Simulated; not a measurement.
# Ga2V6, a composed functional: a self-consistent calculation at fixed positions

Program: an electronic-structure code (development build), plane waves with its own PAW datasets. The cell is a known structure type with other elements put in, at an estimated volume. It was generated, and needn't be a real material.

## Input

Lengths are in Å, energies in eV and positions fractional. Keys for the starting density, mixing and convergence are left out.

```yaml
crystal:
  lattice:
    - [4.789278, 0.0, 0.0]
    - [0.0, 4.789278, 0.0]
    - [0.0, 0.0, 4.789278]
  atoms:
    - { symbol: Ga, position: [0.0, 0.0, 0.0] }
    - { symbol: Ga, position: [0.5, 0.5, 0.5] }
    - { symbol: V, position: [0.25, 0.0, 0.5] }
    - { symbol: V, position: [0.5, 0.75, 0.0] }
    - { symbol: V, position: [0.75, 0.0, 0.5] }
    - { symbol: V, position: [0.5, 0.25, 0.0] }
    - { symbol: V, position: [0.0, 0.5, 0.75] }
    - { symbol: V, position: [0.0, 0.5, 0.25] }
kpoints:
  mp_grid: { grid: [2, 2, 2], shift: [0, 0, 0] }
magnetization:
  spin_polarized: false
scf:
  occupations: { method: fermi_dirac }
hamiltonian:
  pseudopotentials: { kind: paw }
  xc: { exchange: pbe, correlation: pbe, exx: { coeff: 0.338 } }
basis:
  ecutwfc: 420
```

## Result

The hybrid ran on the mesh above. Its free energy and density were then corrected to a 4×4×4 mesh, by adding the change that a PBE run showed between the two meshes.

- Free energy: -25033.0890 eV per cell, -3129.1361 eV per atom (its zero depends on the PAW datasets)
- Valence electrons: 104
- k-points at the start of the run: 4
- Spin: not polarised

Electrons near each atom are the smooth valence density's integral over a sphere (radii in Å: Ga 1.40, V 1.40). The spheres may overlap, only waves up to 11 Å⁻¹ are summed, and the values aren't ionic charges.

| Atom | Electrons |
|---|---|
| Ga 1 | 12.58 |
| Ga 2 | 12.58 |
| V 3 | 12.45 |
| V 4 | 12.45 |
| V 5 | 12.45 |
| V 6 | 12.45 |
| V 7 | 12.45 |
| V 8 | 12.45 |

Long-wave Fourier components of the smooth valence density, as its integral over the cell times exp(-iG·r), in electrons:

| h k l | d, Å | Re | Im |
|---|---|---|---|
| 0 1 1 | 3.386 | 1.30 | 0.00 |
| 0 1 -1 | 3.386 | 1.30 | 0.00 |
| 1 0 1 | 3.386 | 1.30 | 0.00 |
| 1 0 -1 | 3.386 | 1.30 | 0.00 |
| 1 1 0 | 3.386 | 1.30 | 0.00 |
| 1 -1 0 | 3.386 | 1.30 | 0.00 |
| 0 0 2 | 2.395 | 29.6 | 0.00 |
| 0 2 0 | 2.395 | 29.6 | 0.00 |
| 2 0 0 | 2.395 | 29.6 | 0.00 |
| 0 1 2 | 2.142 | 24.1 | 0.00 |
| 0 1 -2 | 2.142 | 24.1 | 0.00 |
| 0 2 1 | 2.142 | -24.1 | 0.00 |
| 0 2 -1 | 2.142 | -24.1 | 0.00 |
| 1 0 2 | 2.142 | -24.1 | 0.00 |

This state isn't known to be the ground state.
